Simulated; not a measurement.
# CuO2Ca2Cl2, PBE: a self-consistent calculation at fixed positions

Program: an electronic-structure code (development build), plane waves with its own PAW datasets. The cell matches entry 2002174 of the Crystallography Open Database, at 0.976 times its volume per atom.

## Input

Lengths are in Å, energies in eV and positions fractional. Keys for the starting density, mixing and convergence are left out.

```yaml
crystal:
  lattice:
    - [0.0, 3.834539, 0.0]
    - [3.834539, 0.0, 0.0]
    - [1.917269, 1.917269, -7.426568]
  atoms:
    - { symbol: Cu, position: [0.0, 0.0, 0.0] }
    - { symbol: O, position: [0.5, 0.0, 0.0] }
    - { symbol: O, position: [0.0, 0.5, 0.0] }
    - { symbol: Ca, position: [0.3957, 0.3957, 0.2086] }
    - { symbol: Ca, position: [0.6043, 0.6043, 0.7914] }
    - { symbol: Cl, position: [0.1826, 0.1826, 0.6348] }
    - { symbol: Cl, position: [0.8174, 0.8174, 0.3652] }
kpoints:
  mp_grid: { grid: [5, 5, 3], shift: [0.0, 0.0, 0.5] }
magnetization:
  spin_polarized: false
scf:
  occupations: { method: fermi_dirac }
  lower_state_search: "off"
hamiltonian:
  pseudopotentials: { kind: paw }
  xc: pbe
basis:
  ecutwfc: 420
```

## Result

- Free energy: -13561.9734 eV per cell, -1937.4248 eV per atom (its zero depends on the PAW datasets)
- Energy extrapolated to zero smearing: -13561.9645 eV per cell
- Valence electrons: 65
- k-points at the start of the run: 24
- Spin: not polarised

Electrons near each atom are the smooth valence density's integral over a sphere (radii in Å: Cu 1.40, O 0.95, Ca 1.40, Cl 1.28). The spheres may overlap, only waves up to 11 Å⁻¹ are summed, and the values aren't ionic charges.

| Atom | Electrons |
|---|---|
| Cu 1 | 19.41 |
| O 2 | 5.71 |
| O 3 | 5.71 |
| Ca 4 | 8.50 |
| Ca 5 | 8.50 |
| Cl 6 | 6.27 |
| Cl 7 | 6.27 |

Long-wave Fourier components of the smooth valence density, as its integral over the cell times exp(-iG·r), in electrons:

| h k l | d, Å | Re | Im |
|---|---|---|---|
| 0 0 1 | 7.427 | 25.8 | 0.00 |
| 0 0 2 | 3.713 | 13.3 | 0.00 |
| 0 1 0 | 3.713 | 9.00 | 0.00 |
| 0 1 1 | 3.713 | 9.00 | 0.00 |
| 1 0 0 | 3.713 | 9.00 | 0.00 |
| 1 0 1 | 3.713 | 9.00 | 0.00 |
| 0 1 2 | 3.032 | 11.9 | 0.00 |
| 0 1 -1 | 3.032 | 11.9 | 0.00 |
| 1 0 2 | 3.032 | 11.9 | 0.00 |
| 1 0 -1 | 3.032 | 11.9 | 0.00 |
| 1 1 1 | 2.711 | 21.7 | 0.00 |
| 1 -1 0 | 2.711 | 21.7 | 0.00 |
| 1 1 0 | 2.547 | 4.34 | 0.00 |
| 1 1 2 | 2.547 | 4.34 | 0.00 |

This state isn't known to be the ground state.
